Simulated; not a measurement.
# Mn2Ti2O8Li2, PBE +U: a self-consistent calculation at fixed positions

Program: an electronic-structure code (development build), plane waves with its own PAW datasets. The cell is a known structure type with other elements put in, at an estimated volume. It was generated, and needn't be a real material.

## Input

Lengths are in Å, energies in eV and positions fractional. Keys for the starting density, mixing and convergence are left out.

```yaml
crystal:
  lattice:
    - [2.76125381, 4.22520879, 0.0]
    - [2.76125381, -4.22520879, 0.0]
    - [0.0, 0.0, -6.12084482]
  atoms:
    - { symbol: Mn, position: [0.851, 0.149, 0.75], spin: 4.5 }
    - { symbol: Mn, position: [0.149, 0.851, 0.25], spin: 4.5 }
    - { symbol: Ti, position: [0.5, 0.5, 0.0], spin: 1.0 }
    - { symbol: Ti, position: [0.5, 0.5, 0.5], spin: 1.0 }
    - { symbol: O, position: [0.7335, 0.7717, 0.75], spin: 0.0 }
    - { symbol: O, position: [0.2665, 0.2283, 0.25], spin: 0.0 }
    - { symbol: O, position: [0.7717, 0.7335, 0.25], spin: 0.0 }
    - { symbol: O, position: [0.2283, 0.2665, 0.75], spin: 0.0 }
    - { symbol: O, position: [0.2584, 0.7416, 0.4686], spin: 0.0 }
    - { symbol: O, position: [0.7416, 0.2584, 0.9686], spin: 0.0 }
    - { symbol: O, position: [0.7416, 0.2584, 0.5314], spin: 0.0 }
    - { symbol: O, position: [0.2584, 0.7416, 0.0314], spin: 0.0 }
    - { symbol: Li, position: [0.1641, 0.8359, 0.75], spin: 0.0 }
    - { symbol: Li, position: [0.8359, 0.1641, 0.25], spin: 0.0 }
kpoints:
  mp_grid: { grid: [4, 4, 3], shift: [0.0, 0.0, 0.5] }
magnetization:
  spin_polarized: true
scf:
  occupations: { method: fermi_dirac }
hamiltonian:
  pseudopotentials: { kind: paw }
  xc: pbe
  hubbard:
    projectors: all-electron-ortho-atomic
    sites:
      - { species: Mn, l: d, u_eff: 3.03 }
      - { species: Ti, l: d, u_eff: 6.09 }
      - { species: O, l: p, u_eff: 1.88 }
basis:
  ecutwfc: 420
```

## Result

- Free energy: -17735.3964 eV per cell, -1266.8140 eV per atom (its zero depends on the PAW datasets)
- Energy extrapolated to zero smearing: -17735.3752 eV per cell
- Valence electrons: 108
- k-points at the start of the run: 26 (the crystal's symmetry wasn't imposed)
- Spin: collinear
- Total spin moment of the cell: about 8.0 μB

Electrons near each atom are the smooth valence density's integral over a sphere (radii in Å: Mn 1.40, Ti 1.40, O 0.95, Li 1.40). The spheres may overlap, only waves up to 11 Å⁻¹ are summed, and the values aren't ionic charges. The spin moments are the program's own, from other spheres that don't overlap.

| Atom | Electrons | Spin moment, μB |
|---|---|---|
| Mn 1 | 17.40 | 2.16 |
| Mn 2 | 17.40 | 2.16 |
| Ti 3 | 11.19 | 0.79 |
| Ti 4 | 11.19 | 0.79 |
| O 5 | 5.87 | 0.06 |
| O 6 | 5.87 | 0.06 |
| O 7 | 5.84 | -0.02 |
| O 8 | 5.84 | -0.02 |
| O 9 | 5.89 | 0.03 |
| O 10 | 5.89 | 0.03 |
| O 11 | 5.89 | 0.03 |
| O 12 | 5.89 | 0.03 |
| Li 13 | 3.64 | 0.00 |
| Li 14 | 3.64 | 0.00 |

Long-wave Fourier components of the smooth valence density, as its integral over the cell times exp(-iG·r), in electrons:

| h k l | d, Å | Re | Im |
|---|---|---|---|
| 0 1 0 | 4.623 | -2.25 | 0.00 |
| 1 0 0 | 4.623 | -2.15 | 0.00 |
| 1 -1 0 | 4.225 | 7.89 | 0.00 |
| 0 1 1 | 3.689 | 18.7 | 0.00 |
| 0 1 -1 | 3.689 | -18.7 | 0.00 |
| 1 0 1 | 3.689 | -18.7 | 0.00 |
| 1 0 -1 | 3.689 | 18.7 | 0.00 |
| 1 -1 1 | 3.477 | -21.6 | 0.00 |
| 1 -1 -1 | 3.477 | 21.6 | 0.00 |
| 0 0 2 | 3.060 | -11.3 | 0.00 |
| 1 1 0 | 2.761 | 36.2 | 0.00 |
| 0 1 2 | 2.552 | -26.2 | 0.00 |
| 0 1 -2 | 2.552 | -26.2 | 0.00 |
| 1 0 2 | 2.552 | -26.2 | 0.00 |

This state isn't known to be the ground state.
